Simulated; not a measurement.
# PbCsBr3, PBE: a self-consistent calculation at fixed positions

Program: an electronic-structure code (development build), plane waves with its own PAW datasets. The cell is strained, with displaced atoms. It was generated, and needn't be a real material.

## Input

Lengths are in Å, energies in eV and positions fractional. Keys for the starting density, mixing and convergence are left out.

```yaml
crystal:
  lattice:
    - [5.710585, -0.074101, -0.04839]
    - [-0.074101, 5.53493, -0.08429]
    - [-0.04839, -0.08429, 5.574156]
  atoms:
    - { symbol: Pb, position: [0.505908, 0.488657, 0.498221] }
    - { symbol: Cs, position: [0.004246, 0.003347, 0.97305] }
    - { symbol: Br, position: [0.985619, 0.503187, 0.508336] }
    - { symbol: Br, position: [0.508417, 0.980664, 0.505139] }
    - { symbol: Br, position: [0.516975, 0.499529, 0.988628] }
kpoints:
  mp_grid: { grid: [3, 3, 3], shift: [0.0, 0.0, 0.5] }
magnetization:
  spin_polarized: false
scf:
  occupations: { method: fermi_dirac }
  lower_state_search: "off"
hamiltonian:
  pseudopotentials: { kind: paw }
  xc: pbe
basis:
  ecutwfc: 420
```

## Result

- Free energy: -25932.5991 eV per cell, -5186.5198 eV per atom (its zero depends on the PAW datasets)
- Energy extrapolated to zero smearing: -25932.5991 eV per cell
- Valence electrons: 44
- k-points at the start of the run: 14
- Spin: not polarised

Electrons near each atom are the smooth valence density's integral over a sphere (radii in Å: Pb 1.40, Cs 1.40, Br 1.40). The spheres may overlap, only waves up to 11 Å⁻¹ are summed, and the values aren't ionic charges.

| Atom | Electrons |
|---|---|
| Pb 1 | 12.02 |
| Cs 2 | 6.68 |
| Br 3 | 6.12 |
| Br 4 | 6.15 |
| Br 5 | 6.16 |

Long-wave Fourier components of the smooth valence density, as its integral over the cell times exp(-iG·r), in electrons:

| h k l | d, Å | Re | Im |
|---|---|---|---|
| 1 0 0 | 5.708 | -10.5 | 1.64 |
| 0 0 1 | 5.572 | -10.6 | 1.79 |
| 0 1 0 | 5.532 | -10.5 | -0.17 |
| 1 -1 0 | 4.027 | 9.82 | -1.25 |
| 1 0 -1 | 4.023 | 9.80 | -1.30 |
| 0 1 -1 | 3.987 | 9.68 | -0.54 |
| 1 0 1 | 3.952 | 9.60 | 0.06 |
| 1 1 0 | 3.920 | 9.60 | -0.91 |
| 0 1 1 | 3.867 | 9.44 | 0.45 |
| 1 -1 1 | 3.279 | 5.39 | 0.73 |
| 1 1 -1 | 3.259 | 5.21 | -0.79 |
| 1 -1 -1 | 3.248 | 5.21 | -0.17 |
| 1 1 1 | 3.156 | 4.88 | 0.09 |
| 2 0 0 | 2.854 | 17.5 | -0.98 |

This state isn't known to be the ground state.
